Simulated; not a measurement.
# Ge4Al4Cl4, PBE: a self-consistent calculation at fixed positions

Program: an electronic-structure code (development build), plane waves with its own PAW datasets. The cell is disordered. It was generated, and needn't be a real material.

## Input

Lengths are in Å, energies in eV and positions fractional. Keys for the starting density, mixing and convergence are left out.

```yaml
crystal:
  lattice:
    - [5.594922, -1.229927, -0.255627]
    - [-0.848108, 7.059, 0.36025]
    - [0.846449, -0.444613, 5.541903]
  atoms:
    - { symbol: Ge, position: [0.167656, 0.940856, 0.99218] }
    - { symbol: Ge, position: [0.803543, 0.549471, 0.144854] }
    - { symbol: Ge, position: [0.293853, 0.640109, 0.752405] }
    - { symbol: Ge, position: [0.691892, 0.840974, 0.420625] }
    - { symbol: Al, position: [0.252438, 0.919603, 0.456846] }
    - { symbol: Al, position: [0.975847, 0.132897, 0.697417] }
    - { symbol: Al, position: [0.914306, 0.206661, 0.180337] }
    - { symbol: Al, position: [0.292036, 0.554434, 0.258172] }
    - { symbol: Cl, position: [0.886185, 0.443109, 0.555554] }
    - { symbol: Cl, position: [0.69046, 0.831529, 0.957283] }
    - { symbol: Cl, position: [0.590242, 0.224374, 0.892893] }
    - { symbol: Cl, position: [0.430877, 0.349959, 0.554276] }
kpoints:
  mp_grid: { grid: [4, 3, 3], shift: [0.5, 0.5, 0.0] }
magnetization:
  spin_polarized: false
scf:
  occupations: { method: fermi_dirac }
  lower_state_search: "off"
hamiltonian:
  pseudopotentials: { kind: paw }
  xc: pbe
basis:
  ecutwfc: 420
```

## Result

- Free energy: -23644.0646 eV per cell, -1970.3387 eV per atom (its zero depends on the PAW datasets)
- Energy extrapolated to zero smearing: -23643.9882 eV per cell
- Valence electrons: 96
- k-points at the start of the run: 18
- Spin: not polarised

Electrons near each atom are the smooth valence density's integral over a sphere (radii in Å: Ge 1.40, Al 1.40, Cl 1.28). The spheres may overlap, only waves up to 11 Å⁻¹ are summed, and the values aren't ionic charges.

| Atom | Electrons |
|---|---|
| Ge 1 | 12.83 |
| Ge 2 | 12.77 |
| Ge 3 | 12.81 |
| Ge 4 | 12.91 |
| Al 5 | 1.95 |
| Al 6 | 2.04 |
| Al 7 | 1.97 |
| Al 8 | 2.00 |
| Cl 9 | 6.37 |
| Cl 10 | 6.35 |
| Cl 11 | 6.31 |
| Cl 12 | 6.33 |

Long-wave Fourier components of the smooth valence density, as its integral over the cell times exp(-iG·r), in electrons:

| h k l | d, Å | Re | Im |
|---|---|---|---|
| 0 1 0 | 6.717 | -4.85 | 19.5 |
| 0 0 1 | 5.583 | 6.74 | 3.87 |
| 1 0 0 | 5.377 | -2.47 | 7.67 |
| 1 -1 0 | 5.092 | 0.79 | -5.52 |
| 0 1 -1 | 4.309 | 4.63 | 3.82 |
| 0 1 1 | 4.278 | 9.83 | 1.65 |
| 1 0 1 | 4.107 | 27.5 | -12.5 |
| 1 -1 1 | 3.988 | -13.0 | -29.1 |
| 1 0 -1 | 3.675 | -12.6 | -0.11 |
| 1 1 0 | 3.653 | -0.27 | -4.91 |
| 1 -1 -1 | 3.571 | 5.79 | -10.3 |
| 1 -2 0 | 3.393 | 24.2 | -1.76 |
| 0 2 0 | 3.358 | 5.84 | 7.93 |
| 1 1 1 | 3.162 | -0.06 | 8.44 |

This state isn't known to be the ground state.
